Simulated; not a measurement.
# Li8Sn4Ag4Cu6S4K2, a composed functional: a self-consistent calculation at fixed positions

Program: an electronic-structure code (development build), plane waves with its own PAW datasets. The cell is a stack of two films. It was generated, and needn't be a real material.

## Input

Lengths are in Å, energies in eV and positions fractional. Keys for the starting density, mixing and convergence are left out.

```yaml
crystal:
  lattice:
    - [4.415152, 0.000239, -0.00013]
    - [-1.193704, -8.163928, -2.3e-05]
    - [-0.000457, 0.000111, 15.576354]
  atoms:
    - { symbol: Li, position: [0.034135, 0.500784, 0.04996] }
    - { symbol: Li, position: [0.766253, 0.942698, 0.179509] }
    - { symbol: Li, position: [0.492016, 0.393481, 0.323945] }
    - { symbol: Li, position: [0.22118, 0.848148, 0.469063] }
    - { symbol: Li, position: [0.3781, 0.21347, 0.115634] }
    - { symbol: Li, position: [0.151613, 0.65963, 0.26213] }
    - { symbol: Li, position: [0.868507, 0.126194, 0.389894] }
    - { symbol: Li, position: [0.597144, 0.580387, 0.536532] }
    - { symbol: Sn, position: [0.217043, 0.847737, 0.087845] }
    - { symbol: Sn, position: [0.936037, 0.318053, 0.224467] }
    - { symbol: Sn, position: [0.651907, 0.736506, 0.35929] }
    - { symbol: Sn, position: [0.398471, 0.204802, 0.502724] }
    - { symbol: Ag, position: [0.889041, 0.119111, 0.021975] }
    - { symbol: Ag, position: [0.591422, 0.570035, 0.162626] }
    - { symbol: Ag, position: [0.314214, 0.030046, 0.293926] }
    - { symbol: Ag, position: [0.058993, 0.479081, 0.423692] }
    - { symbol: Cu, position: [0.780031, 0.816277, 0.760405] }
    - { symbol: Cu, position: [0.818072, 0.533307, 0.662937] }
    - { symbol: S, position: [0.813832, 0.63811, 0.874561] }
    - { symbol: S, position: [0.287697, 0.067461, 0.964444] }
    - { symbol: Cu, position: [0.278996, 0.869243, 0.866463] }
    - { symbol: Cu, position: [0.810961, 0.821913, 0.977434] }
    - { symbol: K, position: [0.767207, 0.217345, 0.828063] }
    - { symbol: K, position: [0.780391, 0.089209, 0.601862] }
    - { symbol: Cu, position: [0.29922, 0.59138, 0.795734] }
    - { symbol: Cu, position: [0.333499, 0.737647, 0.627772] }
    - { symbol: S, position: [0.295182, 0.93268, 0.72745] }
    - { symbol: S, position: [0.325355, 0.38827, 0.695122] }
kpoints:
  mp_grid: { grid: [4, 3, 2], shift: [0.5, 0.0, 0.5] }
magnetization:
  spin_polarized: false
scf:
  occupations: { method: gaussian, width: 0.1657 }
  lower_state_search: "off"
hamiltonian:
  pseudopotentials: { kind: paw }
  xc: { exchange: rpbe, correlation: pbe }
basis:
  ecutwfc: 420
```

## Result

- Free energy: -102658.8332 eV per cell, -3666.3869 eV per atom (its zero depends on the PAW datasets)
- Energy extrapolated to zero smearing: -102658.7649 eV per cell
- Valence electrons: 312
- k-points at the start of the run: 12
- Spin: not polarised

Electrons near each atom are the smooth valence density's integral over a sphere (radii in Å: Li 1.40, Sn 1.40, Ag 1.40, Cu 1.40, S 1.32, K 1.40). The spheres may overlap, only waves up to 11 Å⁻¹ are summed, and the values aren't ionic charges.

| Atom | Electrons |
|---|---|
| Li 1 | 2.48 |
| Li 2 | 2.70 |
| Li 3 | 2.80 |
| Li 4 | 2.59 |
| Li 5 | 2.71 |
| Li 6 | 2.78 |
| Li 7 | 2.68 |
| Li 8 | 2.77 |
| Sn 9 | 12.29 |
| Sn 10 | 12.19 |
| Sn 11 | 12.17 |
| Sn 12 | 12.23 |
| Ag 13 | 18.42 |
| Ag 14 | 17.97 |
| Ag 15 | 17.93 |
| Ag 16 | 17.94 |
| Cu 17 | 18.49 |
| Cu 18 | 18.28 |
| S 19 | 5.39 |
| S 20 | 5.73 |
| Cu 21 | 18.72 |
| Cu 22 | 18.66 |
| K 23 | 7.84 |
| K 24 | 8.01 |
| Cu 25 | 18.45 |
| Cu 26 | 18.37 |
| S 27 | 5.45 |
| S 28 | 5.27 |

Long-wave Fourier components of the smooth valence density, as its integral over the cell times exp(-iG·r), in electrons:

| h k l | d, Å | Re | Im |
|---|---|---|---|
| 0 0 1 | 15.576 | 13.7 | 23.7 |
| 0 1 0 | 8.164 | 3.16 | 56.2 |
| 0 0 2 | 7.788 | -23.6 | 1.33 |
| 0 1 -1 | 7.231 | 80.5 | 21.9 |
| 0 1 1 | 7.231 | -5.06 | 15.6 |
| 0 1 -2 | 5.635 | 32.7 | -40.7 |
| 0 1 2 | 5.635 | 22.9 | -3.13 |
| 0 0 3 | 5.192 | 15.6 | -14.2 |
| 0 1 -3 | 4.381 | 12.9 | -12.3 |
| 0 1 3 | 4.381 | 36.6 | 34.7 |
| 1 0 0 | 4.369 | 3.69 | -1.08 |
| 1 0 -1 | 4.206 | 17.4 | 18.3 |
| 1 0 1 | 4.206 | 16.0 | 14.6 |
| 1 -1 0 | 4.107 | -9.12 | 4.04 |

This state isn't known to be the ground state.
